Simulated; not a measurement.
# Ru2LiO6Ag3, r2SCAN: a self-consistent calculation at fixed positions

Program: an electronic-structure code (development build), plane waves with its own PAW datasets. The cell matches entry 7700109 of the Crystallography Open Database, at 0.987 times its volume per atom.

## Input

Lengths are in Å, energies in eV and positions fractional. Keys for the starting density, mixing and convergence are left out.

```yaml
crystal:
  lattice:
    - [2.60190142, 4.49869697, 0.0]
    - [2.60190142, -4.49869697, 0.0]
    - [1.76040471, 0.0, -6.25614423]
  atoms:
    - { symbol: Ru, position: [0.3337, 0.6663, 0.0] }
    - { symbol: Ru, position: [0.6663, 0.3337, 0.0] }
    - { symbol: Li, position: [0.0, 0.0, 0.0] }
    - { symbol: O, position: [0.39, 0.39, 0.848] }
    - { symbol: O, position: [0.61, 0.61, 0.152] }
    - { symbol: O, position: [0.7214, 0.0746, 0.836] }
    - { symbol: O, position: [0.9254, 0.2786, 0.164] }
    - { symbol: O, position: [0.2786, 0.9254, 0.164] }
    - { symbol: O, position: [0.0746, 0.7214, 0.836] }
    - { symbol: Ag, position: [0.8234, 0.1766, 0.5] }
    - { symbol: Ag, position: [0.1766, 0.8234, 0.5] }
    - { symbol: Ag, position: [0.5, 0.5, 0.5] }
kpoints:
  mp_grid: { grid: [4, 4, 3], shift: [0.0, 0.0, 0.5] }
magnetization:
  spin_polarized: false
scf:
  occupations: { method: fermi_dirac, width: 0.0621 }
  lower_state_search: "off"
hamiltonian:
  pseudopotentials: { kind: paw }
  xc: r2scan
basis:
  ecutwfc: 500
```

## Result

- Free energy: -38204.4798 eV per cell, -3183.7067 eV per atom (its zero depends on the PAW datasets)
- Energy extrapolated to zero smearing: -38204.4071 eV per cell
- Valence electrons: 128
- k-points at the start of the run: 17
- Spin: not polarised

Electrons near each atom are the smooth valence density's integral over a sphere (radii in Å: Ru 1.40, Li 1.40, O 0.95, Ag 1.40). The spheres may overlap, only waves up to 11 Å⁻¹ are summed, and the values aren't ionic charges.

| Atom | Electrons |
|---|---|
| Ru 1 | 15.83 |
| Ru 2 | 15.83 |
| Li 3 | 3.68 |
| O 4 | 5.74 |
| O 5 | 5.74 |
| O 6 | 5.73 |
| O 7 | 5.73 |
| O 8 | 5.73 |
| O 9 | 5.73 |
| Ag 10 | 18.11 |
| Ag 11 | 18.11 |
| Ag 12 | 18.02 |

Long-wave Fourier components of the smooth valence density, as the integral over the cell of the density times exp(-iG·r), in electrons:

| h k l | d, Å | Re | Im |
|---|---|---|---|
| 0 0 1 | 6.256 | -2.70 | 0.00 |
| 1 -1 0 | 4.499 | -15.4 | 0.00 |
| 0 1 0 | 4.377 | -12.2 | 0.00 |
| 1 0 0 | 4.377 | -12.2 | 0.00 |
| 0 1 1 | 4.067 | -8.02 | 0.00 |
| 1 0 1 | 4.067 | -8.02 | 0.00 |
| 1 -1 1 | 3.652 | -6.26 | 0.00 |
| 1 -1 -1 | 3.652 | -6.26 | 0.00 |
| 0 1 -1 | 3.244 | -8.01 | 0.00 |
| 1 0 -1 | 3.244 | -8.01 | 0.00 |
| 0 0 2 | 3.128 | 48.9 | 0.00 |
| 0 1 2 | 2.889 | -8.27 | 0.00 |
| 1 0 2 | 2.889 | -8.27 | 0.00 |
| 1 1 1 | 2.579 | -31.6 | 0.00 |

This state isn't known to be the ground state.
